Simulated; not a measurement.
# Tl5CoGd, PBE: a self-consistent calculation at fixed positions

Program: an electronic-structure code (development build), plane waves with its own PAW datasets. The cell is a known structure type with other elements put in, at an estimated volume. It was generated, and needn't be a real material.

## Input

Lengths are in Å, energies in eV and positions fractional. Keys for the starting density, mixing and convergence are left out.

```yaml
crystal:
  lattice:
    - [4.83364084, 0.0, 0.0]
    - [0.0, 4.83364084, 0.0]
    - [0.0, 0.0, 7.87818602]
  atoms:
    - { symbol: Tl, position: [0.0, 0.5, 0.3051] }
    - { symbol: Tl, position: [0.5, 0.0, 0.3051] }
    - { symbol: Tl, position: [0.0, 0.5, 0.6949] }
    - { symbol: Tl, position: [0.5, 0.0, 0.6949] }
    - { symbol: Co, position: [0.0, 0.0, 0.5] }
    - { symbol: Tl, position: [0.5, 0.5, 0.0] }
    - { symbol: Gd, position: [0.0, 0.0, 0.0] }
kpoints:
  mp_grid: { grid: [4, 4, 3], shift: [0.5, 0.5, 0.0] }
magnetization:
  spin_polarized: true
scf:
  occupations: { method: cold, width: 0.0109 }
hamiltonian:
  pseudopotentials: { kind: paw }
  xc: pbe
basis:
  ecutwfc: 420
```

## Result

- Free energy: -71679.0070 eV per cell, -10239.8581 eV per atom (its zero depends on the PAW datasets)
- Energy extrapolated to zero smearing: -71679.0071 eV per cell
- Valence electrons: 100
- k-points at the start of the run: 6
- Spin: collinear
- Total spin moment of the cell: about 6.6 μB

Electrons near each atom are the smooth valence density's integral over a sphere (radii in Å: Tl 1.40, Co 1.39, Gd 1.40). The spheres may overlap, only waves up to 11 Å⁻¹ are summed, and the values aren't ionic charges. The spin moments are the program's own, from other spheres that don't overlap.

| Atom | Electrons | Spin moment, μB |
|---|---|---|
| Tl 1 | 11.29 | 0.00 |
| Tl 2 | 11.29 | 0.00 |
| Tl 3 | 11.29 | 0.00 |
| Tl 4 | 11.29 | 0.00 |
| Co 5 | 16.35 | -0.39 |
| Tl 6 | 11.29 | 0.00 |
| Gd 7 | 15.63 | 6.94 |

Long-wave Fourier components of the smooth valence density, as its integral over the cell times exp(-iG·r), in electrons:

| h k l | d, Å | Re | Im |
|---|---|---|---|
| 0 0 1 | 7.878 | -4.13 | 0.00 |
| 0 1 0 | 4.834 | 19.2 | 0.00 |
| 1 0 0 | 4.834 | 19.2 | 0.00 |
| 0 1 1 | 4.120 | -10.6 | 0.00 |
| 0 1 -1 | 4.120 | -10.6 | 0.00 |
| 1 0 1 | 4.120 | -10.6 | 0.00 |
| 1 0 -1 | 4.120 | -10.6 | 0.00 |
| 0 0 2 | 3.939 | 8.58 | 0.00 |
| 1 1 0 | 3.418 | 1.25 | 0.00 |
| 1 -1 0 | 3.418 | 1.25 | 0.00 |
| 1 1 1 | 3.135 | 14.8 | 0.00 |
| 1 1 -1 | 3.135 | 14.8 | 0.00 |
| 1 -1 1 | 3.135 | 14.8 | 0.00 |
| 1 -1 -1 | 3.135 | 14.8 | 0.00 |

This state isn't known to be the ground state.
